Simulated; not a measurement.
# YB2, a composed functional: a self-consistent calculation at fixed positions

Program: an electronic-structure code (development build), plane waves with its own PAW datasets. The cell is a known structure type with other elements put in, then strained and with its atoms displaced. It was generated, and needn't be a real material.

## Input

Lengths are in Å, energies in eV and positions fractional. Keys for the starting density, mixing and convergence are left out.

```yaml
crystal:
  lattice:
    - [-0.02577, 2.717388, 2.663127]
    - [2.683871, -0.016281, 2.653637]
    - [2.671798, 2.695826, -0.004208]
  atoms:
    - { symbol: "Y", position: [0.995709, 0.005602, 0.998571] }
    - { symbol: B, position: [0.247815, 0.243576, 0.251852] }
    - { symbol: B, position: [0.729551, 0.738368, 0.783031] }
kpoints:
  mp_grid: { grid: [6, 6, 6], shift: [0.0, 0.0, 0.0] }
magnetization:
  spin_polarized: false
scf:
  occupations: { method: tetrahedron }
  lower_state_search: "off"
hamiltonian:
  pseudopotentials: { kind: paw }
  xc: { exchange: rpw86, correlation: pbe }
basis:
  ecutwfc: 420
```

## Result

- Free energy: -4199.5928 eV per cell, -1399.8643 eV per atom (its zero depends on the PAW datasets)
- Valence electrons: 17
- k-points at the start of the run: 112
- Spin: not polarised

Electrons near each atom are the smooth valence density's integral over a sphere (radii in Å: Y 1.40, B 1.15). The spheres may overlap, only waves up to 11 Å⁻¹ are summed, and the values aren't ionic charges.

| Atom | Electrons |
|---|---|
| Y 1 | 9.66 |
| B 2 | 2.67 |
| B 3 | 2.67 |

Long-wave Fourier components of the smooth valence density, as its integral over the cell times exp(-iG·r), in electrons:

| h k l | d, Å | Re | Im |
|---|---|---|---|
| 1 0 0 | 3.126 | 5.43 | 0.14 |
| 0 1 0 | 3.111 | 5.51 | -0.20 |
| 0 0 1 | 3.093 | 5.81 | 0.02 |
| 1 1 1 | 3.087 | 5.44 | 0.00 |
| 1 0 1 | 2.715 | 2.45 | 0.26 |
| 0 1 1 | 2.691 | 2.44 | 0.00 |
| 1 1 0 | 2.660 | 2.44 | -0.33 |
| 1 -1 0 | 1.924 | 3.36 | 0.17 |
| 2 1 1 | 1.902 | 3.26 | 0.14 |
| 0 1 -1 | 1.898 | 3.25 | 0.03 |
| 1 1 2 | 1.898 | 3.25 | -0.05 |
| 1 0 -1 | 1.897 | 3.23 | 0.19 |
| 1 2 1 | 1.887 | 3.19 | -0.02 |
| 2 0 1 | 1.641 | 1.71 | 0.11 |

This state isn't known to be the ground state.
